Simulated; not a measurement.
# Cd2Rh4O8, r2SCAN: a self-consistent calculation at fixed positions

Program: an electronic-structure code (development build), plane waves with its own PAW datasets. The cell is strained, with displaced atoms. It was generated, and needn't be a real material.

## Input

Lengths are in Å, energies in eV and positions fractional. Keys for the starting density, mixing and convergence are left out.

```yaml
crystal:
  lattice:
    - [-0.007378, 4.513703, 4.405382]
    - [4.566569, -0.050194, 4.448197]
    - [4.435104, 4.425054, 0.081271]
  atoms:
    - { symbol: Cd, position: [0.004556, 0.003659, 0.989835] }
    - { symbol: Cd, position: [0.253429, 0.281429, 0.24233] }
    - { symbol: Rh, position: [0.610803, 0.630098, 0.597341] }
    - { symbol: Rh, position: [0.131919, 0.634174, 0.599003] }
    - { symbol: Rh, position: [0.630622, 0.558077, 0.128982] }
    - { symbol: Rh, position: [0.660027, 0.124175, 0.64103] }
    - { symbol: O, position: [0.405812, 0.35419, 0.386523] }
    - { symbol: O, position: [0.439671, 0.886698, 0.867219] }
    - { symbol: O, position: [0.397134, 0.398946, 0.825434] }
    - { symbol: O, position: [0.84445, 0.399841, 0.873556] }
    - { symbol: O, position: [0.852806, 0.414695, 0.336327] }
    - { symbol: O, position: [0.856239, 0.877335, 0.854335] }
    - { symbol: O, position: [0.376249, 0.834102, 0.393297] }
    - { symbol: O, position: [0.830568, 0.871367, 0.46739] }
kpoints:
  mp_grid: { grid: [4, 4, 4], shift: [0.5, 0.5, 0.0] }
magnetization:
  spin_polarized: false
scf:
  occupations: { method: fermi_dirac }
  lower_state_search: "off"
hamiltonian:
  pseudopotentials: { kind: paw }
  xc: r2scan
basis:
  ecutwfc: 500
```

## Result

- Free energy: -46734.6878 eV per cell, -3338.1920 eV per atom (its zero depends on the PAW datasets)
- Energy extrapolated to zero smearing: -46734.6614 eV per cell
- Valence electrons: 156
- k-points at the start of the run: 32
- Spin: not polarised

Electrons near each atom are the smooth valence density's integral over a sphere (radii in Å: Cd 1.40, Rh 1.40, O 0.95). The spheres may overlap, only waves up to 11 Å⁻¹ are summed, and the values aren't ionic charges.

| Atom | Electrons |
|---|---|
| Cd 1 | 18.76 |
| Cd 2 | 19.04 |
| Rh 3 | 16.36 |
| Rh 4 | 16.25 |
| Rh 5 | 16.70 |
| Rh 6 | 16.70 |
| O 7 | 5.77 |
| O 8 | 5.61 |
| O 9 | 5.71 |
| O 10 | 5.71 |
| O 11 | 5.69 |
| O 12 | 5.69 |
| O 13 | 5.67 |
| O 14 | 5.69 |

Long-wave Fourier components of the smooth valence density, as its integral over the cell times exp(-iG·r), in electrons:

| h k l | d, Å | Re | Im |
|---|---|---|---|
| 0 1 0 | 5.236 | -10.8 | 1.40 |
| 1 0 0 | 5.168 | -7.38 | 9.19 |
| 1 1 1 | 5.161 | -5.85 | -5.56 |
| 0 0 1 | 5.035 | -7.63 | 5.52 |
| 0 1 1 | 4.502 | -3.11 | 3.06 |
| 1 0 1 | 4.493 | -2.40 | 1.70 |
| 1 1 0 | 4.385 | 8.50 | 3.58 |
| 1 -1 0 | 3.231 | 27.5 | 0.86 |
| 1 2 1 | 3.186 | 24.1 | -2.92 |
| 2 1 1 | 3.153 | 27.8 | -5.43 |
| 1 1 2 | 3.132 | 29.2 | -8.95 |
| 0 1 -1 | 3.123 | 28.6 | -19.0 |
| 1 0 -1 | 3.098 | 29.7 | -0.37 |
| 0 2 1 | 2.750 | 37.4 | 24.6 |

This state isn't known to be the ground state.
